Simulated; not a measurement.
# PF2Fe, PBE +U: a self-consistent calculation at fixed positions

Program: an electronic-structure code (development build), plane waves with its own PAW datasets. The cell is a known structure type with other elements put in, then strained and with its atoms displaced. It was generated, and needn't be a real material.

## Input

Lengths are in Å, energies in eV and positions fractional. Keys for the starting density, mixing and convergence are left out.

```yaml
crystal:
  lattice:
    - [3.095388, 0.060233, -0.039755]
    - [-1.495531, 2.585719, -0.03007]
    - [-1.611366, 0.724228, 6.39104]
  atoms:
    - { symbol: P, position: [0.970427, 0.998179, 0.997389] }
    - { symbol: F, position: [0.053932, 0.844009, 0.31185] }
    - { symbol: F, position: [0.887666, 0.120037, 0.658112] }
    - { symbol: Fe, position: [0.541747, 0.568727, 0.49584] }
kpoints:
  mp_grid: { grid: [7, 7, 3], shift: [0.5, 0.0, 0.5] }
magnetization:
  spin_polarized: true
scf:
  occupations: { method: fermi_dirac }
hamiltonian:
  pseudopotentials: { kind: paw }
  xc: pbe
  hubbard:
    projectors: all-electron-ortho-atomic
    sites: [{ species: Fe, l: d, u_eff: 6.1 }]
basis:
  ecutwfc: 420
```

## Result

- Free energy: -6848.0767 eV per cell, -1712.0192 eV per atom (its zero depends on the PAW datasets)
- Energy extrapolated to zero smearing: -6848.0509 eV per cell
- Valence electrons: 35
- k-points at the start of the run: 74
- Spin: collinear
- Total spin moment of the cell: about 3.7 μB

Electrons near each atom are the smooth valence density's integral over a sphere (radii in Å: P 1.39, F 0.96, Fe 1.40). The spheres may overlap, only waves up to 11 Å⁻¹ are summed, and the values aren't ionic charges. The spin moments are the program's own, from other spheres that don't overlap.

| Atom | Electrons | Spin moment, μB |
|---|---|---|
| P 1 | 4.08 | 0.00 |
| F 2 | 6.76 | 0.05 |
| F 3 | 6.79 | 0.06 |
| Fe 4 | 15.72 | 3.08 |

Eigenvalues of the Hubbard occupation matrices (spin up; spin down):

- Fe 4 3d: 0.99 1.00 1.00 1.00 1.00; 0.02 0.05 0.07 0.29 0.99

Long-wave Fourier components of the smooth valence density, as its integral over the cell times exp(-iG·r), in electrons:

| h k l | d, Å | Re | Im |
|---|---|---|---|
| 0 0 1 | 6.383 | -16.6 | -0.88 |
| 0 0 2 | 3.192 | 7.60 | -0.48 |
| 1 0 0 | 2.666 | -0.56 | 4.58 |
| 1 0 -1 | 2.634 | 11.5 | -2.80 |
| 0 1 0 | 2.602 | -2.00 | 5.09 |
| 1 -1 -1 | 2.594 | -1.44 | -1.53 |
| 1 -1 0 | 2.523 | 12.7 | 2.03 |
| 0 1 1 | 2.498 | 13.8 | -3.23 |
| 0 1 -1 | 2.330 | 0.38 | -4.46 |
| 1 0 1 | 2.317 | 2.67 | -4.28 |
| 1 -1 -2 | 2.299 | 1.91 | 2.19 |
| 1 0 -2 | 2.255 | -16.4 | 3.04 |
| 1 -1 1 | 2.159 | -16.5 | -3.01 |
| 0 0 3 | 2.128 | -0.24 | 1.72 |

This state isn't known to be the ground state.
